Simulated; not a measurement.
# Nd2K2Se8, a composed functional: a self-consistent calculation at fixed positions

Program: an electronic-structure code (development build), plane waves with its own PAW datasets. The cell is a known structure type with other elements put in, then strained and with its atoms displaced. It was generated, and needn't be a real material.

## Input

Lengths are in Å, energies in eV and positions fractional. Keys for the starting density, mixing and convergence are left out.

```yaml
crystal:
  lattice:
    - [6.899321, 0.020568, 0.056177]
    - [0.020568, 6.436328, -0.176741]
    - [0.071044, -0.223514, 8.335731]
  atoms:
    - { symbol: Nd, position: [0.246716, 0.231055, 0.46443] }
    - { symbol: Nd, position: [0.748742, 0.755933, 0.508862] }
    - { symbol: K, position: [0.254994, 0.223259, 0.982825] }
    - { symbol: K, position: [0.720189, 0.719463, 0.003028] }
    - { symbol: Se, position: [0.629053, 0.085112, 0.305524] }
    - { symbol: Se, position: [0.391453, 0.605112, 0.282106] }
    - { symbol: Se, position: [0.886385, 0.394522, 0.25542] }
    - { symbol: Se, position: [0.123739, 0.88015, 0.287322] }
    - { symbol: Se, position: [0.643588, 0.361215, 0.741879] }
    - { symbol: Se, position: [0.410973, 0.897702, 0.735494] }
    - { symbol: Se, position: [0.872943, 0.104483, 0.723193] }
    - { symbol: Se, position: [0.102746, 0.622491, 0.69658] }
kpoints:
  mp_grid: { grid: [3, 3, 2], shift: [0.5, 0.0, 0.0] }
magnetization:
  spin_polarized: false
scf:
  occupations: { method: fermi_dirac }
  lower_state_search: "off"
hamiltonian:
  pseudopotentials: { kind: paw }
  xc: { exchange: b88, correlation: lda }
basis:
  ecutwfc: 420
```

## Result

- Free energy: -62136.3451 eV per cell, -5178.0288 eV per atom (its zero depends on the PAW datasets)
- Energy extrapolated to zero smearing: -62135.8201 eV per cell
- Valence electrons: 174
- k-points at the start of the run: 10
- Spin: not polarised

Electrons near each atom are the smooth valence density's integral over a sphere (radii in Å: Nd 1.40, K 1.40, Se 1.40). The spheres may overlap, only waves up to 11 Å⁻¹ are summed, and the values aren't ionic charges.

| Atom | Electrons |
|---|---|
| Nd 1 | 11.44 |
| Nd 2 | 11.46 |
| K 3 | 7.82 |
| K 4 | 7.86 |
| Se 5 | 14.94 |
| Se 6 | 14.94 |
| Se 7 | 14.88 |
| Se 8 | 15.00 |
| Se 9 | 15.06 |
| Se 10 | 14.88 |
| Se 11 | 15.09 |
| Se 12 | 14.86 |

Long-wave Fourier components of the smooth valence density, as its integral over the cell times exp(-iG·r), in electrons:

| h k l | d, Å | Re | Im |
|---|---|---|---|
| 0 0 1 | 8.326 | -30.1 | -0.80 |
| 1 0 0 | 6.899 | -1.06 | 6.05 |
| 0 1 0 | 6.429 | 5.14 | 1.44 |
| 1 0 1 | 5.357 | -9.67 | 0.26 |
| 1 0 -1 | 5.268 | 4.27 | 2.06 |
| 0 1 -1 | 5.228 | -6.70 | -7.58 |
| 0 1 1 | 4.960 | -2.78 | 0.56 |
| 1 1 0 | 4.720 | 8.70 | -2.39 |
| 1 -1 0 | 4.687 | -18.0 | 0.39 |
| 1 -1 1 | 4.177 | 6.92 | -8.44 |
| 0 0 2 | 4.163 | -64.2 | 8.16 |
| 1 1 -1 | 4.156 | 1.89 | -9.50 |
| 1 1 1 | 4.057 | -3.39 | -9.66 |
| 1 -1 -1 | 3.998 | 1.47 | 3.11 |

This state isn't known to be the ground state.
